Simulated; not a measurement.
# Se4K2Nb2, a composed functional: a self-consistent calculation at fixed positions

Program: an electronic-structure code (development build), plane waves with its own PAW datasets. The cell is a crystal's, with a point defect. It was generated, and needn't be a real material.

## Input

Lengths are in Å, energies in eV and positions fractional. Keys for the starting density, mixing and convergence are left out.

```yaml
crystal:
  lattice:
    - [3.624176, -0.00845, -0.004334]
    - [-1.819405, 3.097427, 0.074407]
    - [-0.021221, 0.40845, 17.276261]
  atoms:
    - { symbol: Se, position: [0.06371, 0.036948, 0.007265] }
    - { symbol: K, position: [0.990946, 0.995378, 0.498474] }
    - { symbol: K, position: [0.271746, 0.585992, 0.147433] }
    - { symbol: Se, position: [0.558583, 0.362392, 0.648267] }
    - { symbol: Se, position: [0.219711, 0.613577, 0.342399] }
    - { symbol: Se, position: [0.65085, 0.305981, 0.841] }
    - { symbol: Nb, position: [0.951535, 0.953607, 0.280383] }
    - { symbol: Nb, position: [0.972229, 0.008285, 0.751089] }
kpoints:
  mp_grid: { grid: [4, 4, 1], shift: [0, 0, 0] }
magnetization:
  spin_polarized: false
scf:
  occupations: { method: fermi_dirac }
hamiltonian:
  pseudopotentials: { kind: paw }
  xc:
    exchange: pbe
    correlation: pbe
    exx: { coeff: 0.41, omega: 0.261 }
basis:
  ecutwfc: 420
```

## Result

The hybrid ran on the mesh above. Its free energy and density were then corrected to a 6×6×1 mesh, by adding the change that a PBE run showed between the two meshes.

- Free energy: -34075.6723 eV per cell, -4259.4590 eV per atom (its zero depends on the PAW datasets)
- Valence electrons: 108
- k-points at the start of the run: 10
- Spin: not polarised

Electrons near each atom are the smooth valence density's integral over a sphere (radii in Å: Se 1.40, K 1.40, Nb 1.40). The spheres may overlap, only waves up to 11 Å⁻¹ are summed, and the values aren't ionic charges.

| Atom | Electrons |
|---|---|
| Se 1 | 14.64 |
| K 2 | 7.86 |
| K 3 | 7.98 |
| Se 4 | 15.15 |
| Se 5 | 15.77 |
| Se 6 | 15.13 |
| Nb 7 | 11.78 |
| Nb 8 | 11.18 |

Long-wave Fourier components of the smooth valence density, as its integral over the cell times exp(-iG·r), in electrons:

| h k l | d, Å | Re | Im |
|---|---|---|---|
| 0 0 1 | 17.262 | 0.49 | 5.18 |
| 0 0 2 | 8.631 | -18.6 | 8.68 |
| 0 0 3 | 5.754 | 19.1 | -1.84 |
| 0 0 4 | 4.316 | 0.97 | -17.7 |
| 0 0 5 | 3.452 | 0.56 | -5.91 |
| 1 -1 0 | 3.133 | 16.8 | -8.26 |
| 1 0 0 | 3.120 | 13.5 | -3.85 |
| 1 -1 -1 | 3.096 | -21.7 | -7.57 |
| 0 1 0 | 3.091 | 5.64 | -9.66 |
| 1 0 1 | 3.082 | -18.5 | -14.8 |
| 1 -1 1 | 3.068 | 26.3 | 4.28 |
| 0 1 1 | 3.067 | 34.3 | -4.72 |
| 1 0 -1 | 3.059 | 28.1 | 15.5 |
| 0 1 -1 | 3.018 | -17.1 | -7.21 |

This state isn't known to be the ground state.
